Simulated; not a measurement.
# Si2Al3Dy2, a composed functional: a self-consistent calculation at fixed positions

Program: an electronic-structure code (development build), plane waves with its own PAW datasets. The cell matches entry 1535329 of the Crystallography Open Database, at 1.015 times its volume per atom.

## Input

Lengths are in Å, energies in eV and positions fractional. Keys for the starting density, mixing and convergence are left out.

```yaml
crystal:
  lattice:
    - [0.0, 4.043622, 0.0]
    - [5.087218, -2.021811, 0.0]
    - [1.255914, 0.0, -6.487696]
  atoms:
    - { symbol: Si, position: [0.0933, 0.1866, 0.3604] }
    - { symbol: Si, position: [0.9067, 0.8134, 0.6396] }
    - { symbol: Al, position: [0.3055, 0.611, 0.8658] }
    - { symbol: Al, position: [0.6945, 0.389, 0.1342] }
    - { symbol: Dy, position: [0.61961, 0.23922, 0.67754] }
    - { symbol: Dy, position: [0.38039, 0.76078, 0.32246] }
    - { symbol: Al, position: [0.0, 0.0, 0.0] }
kpoints:
  mp_grid: { grid: [5, 4, 3], shift: [0.5, 0.0, 0.5] }
magnetization:
  spin_polarized: false
scf:
  occupations: { method: gaussian, width: 0.0995 }
  lower_state_search: "off"
hamiltonian:
  pseudopotentials: { kind: paw }
  xc: { exchange: { rpw86: 0.18, slater: 0.82 }, correlation: lyp }
basis:
  ecutwfc: 420
```

## Result

- Free energy: -23472.6653 eV per cell, -3353.2379 eV per atom (its zero depends on the PAW datasets)
- Energy extrapolated to zero smearing: -23472.4432 eV per cell
- Valence electrons: 57
- k-points at the start of the run: 31
- Spin: not polarised

Electrons near each atom are the smooth valence density's integral over a sphere (radii in Å: Si 1.40, Al 1.40, Dy 1.40). The spheres may overlap, only waves up to 11 Å⁻¹ are summed, and the values aren't ionic charges.

| Atom | Electrons |
|---|---|
| Si 1 | 3.50 |
| Si 2 | 3.50 |
| Al 3 | 2.11 |
| Al 4 | 2.11 |
| Dy 5 | 18.02 |
| Dy 6 | 18.02 |
| Al 7 | 2.07 |

Long-wave Fourier components of the smooth valence density, as its integral over the cell times exp(-iG·r), in electrons:

| h k l | d, Å | Re | Im |
|---|---|---|---|
| 0 0 1 | 6.488 | -14.6 | 0.00 |
| 0 1 0 | 4.995 | 3.34 | 0.00 |
| 0 1 1 | 4.380 | 21.6 | 0.00 |
| 1 0 0 | 3.748 | -17.9 | 0.00 |
| 1 -1 0 | 3.748 | -17.9 | 0.00 |
| 0 1 -1 | 3.638 | -24.1 | 0.00 |
| 1 0 1 | 3.351 | -9.26 | 0.00 |
| 1 -1 -1 | 3.351 | -9.26 | 0.00 |
| 0 0 2 | 3.244 | -16.3 | 0.00 |
| 1 0 -1 | 3.150 | 23.6 | 0.00 |
| 1 -1 1 | 3.150 | 23.6 | 0.00 |
| 0 1 2 | 2.993 | -19.1 | 0.00 |
| 1 1 0 | 2.570 | 14.3 | 0.00 |
| 1 -2 0 | 2.570 | 14.3 | 0.00 |

This state isn't known to be the ground state.
